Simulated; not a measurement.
# Er2O8Sm2, r2SCAN: a self-consistent calculation at fixed positions

Program: an electronic-structure code (development build), plane waves with its own PAW datasets. The cell is a known structure type with other elements put in, at an estimated volume. It was generated, and needn't be a real material.

## Input

Lengths are in Å, energies in eV and positions fractional. Keys for the starting density, mixing and convergence are left out.

```yaml
crystal:
  lattice:
    - [3.998197, 0.0, 0.0]
    - [1.999098, -7.522362, 0.0]
    - [0.0, 0.0, -5.713599]
  atoms:
    - { symbol: Er, position: [0.4145, 0.171, 0.805] }
    - { symbol: Er, position: [0.5855, 0.829, 0.305] }
    - { symbol: O, position: [0.331, 0.338, 0.129] }
    - { symbol: O, position: [0.669, 0.662, 0.629] }
    - { symbol: O, position: [0.304, 0.392, 0.592] }
    - { symbol: O, position: [0.696, 0.608, 0.092] }
    - { symbol: O, position: [0.915, 0.17, 0.75] }
    - { symbol: O, position: [0.085, 0.83, 0.25] }
    - { symbol: O, position: [0.47, 0.06, 0.468] }
    - { symbol: O, position: [0.53, 0.94, 0.968] }
    - { symbol: Sm, position: [0.1699, 0.6602, 0.843] }
    - { symbol: Sm, position: [0.8301, 0.3398, 0.343] }
kpoints:
  mp_grid: { grid: [5, 3, 3], shift: [0.0, 0.0, 0.0] }
magnetization:
  spin_polarized: false
scf:
  occupations: { method: fermi_dirac }
hamiltonian:
  pseudopotentials: { kind: paw }
  xc: r2scan
basis:
  ecutwfc: 500
```

## Result

- Free energy: -45257.8308 eV per cell, -3771.4859 eV per atom (its zero depends on the PAW datasets)
- Energy extrapolated to zero smearing: -45257.3746 eV per cell
- Valence electrons: 124
- k-points at the start of the run: 23 (the crystal's symmetry wasn't imposed)
- Spin: not polarised

Electrons near each atom are the smooth valence density's integral over a sphere (radii in Å: Er 1.40, O 0.95, Sm 1.40). The spheres may overlap, only waves up to 11 Å⁻¹ are summed, and the values aren't ionic charges.

| Atom | Electrons |
|---|---|
| Er 1 | 20.79 |
| Er 2 | 20.79 |
| O 3 | 5.63 |
| O 4 | 5.63 |
| O 5 | 5.65 |
| O 6 | 5.65 |
| O 7 | 5.69 |
| O 8 | 5.69 |
| O 9 | 5.67 |
| O 10 | 5.67 |
| Sm 11 | 13.48 |
| Sm 12 | 13.48 |

Long-wave Fourier components of the smooth valence density, as its integral over the cell times exp(-iG·r), in electrons:

| h k l | d, Å | Re | Im |
|---|---|---|---|
| 0 1 0 | 7.522 | 5.42 | 0.00 |
| 0 1 1 | 4.550 | 18.7 | 3.51 |
| 0 1 -1 | 4.550 | -18.7 | 3.51 |
| 1 0 0 | 3.864 | -28.1 | 0.00 |
| 1 1 0 | 3.864 | -28.1 | 0.00 |
| 0 2 0 | 3.761 | -27.1 | 0.00 |
| 1 0 1 | 3.201 | 21.4 | -10.5 |
| 1 0 -1 | 3.201 | -21.4 | -10.5 |
| 1 1 1 | 3.201 | -21.4 | 10.5 |
| 1 1 -1 | 3.201 | 21.4 | 10.5 |
| 0 2 1 | 3.142 | 44.6 | -13.0 |
| 0 2 -1 | 3.142 | -44.6 | -13.0 |
| 1 -1 0 | 3.126 | -7.43 | 0.00 |
| 1 2 0 | 3.126 | -7.43 | 0.00 |

This state isn't known to be the ground state.
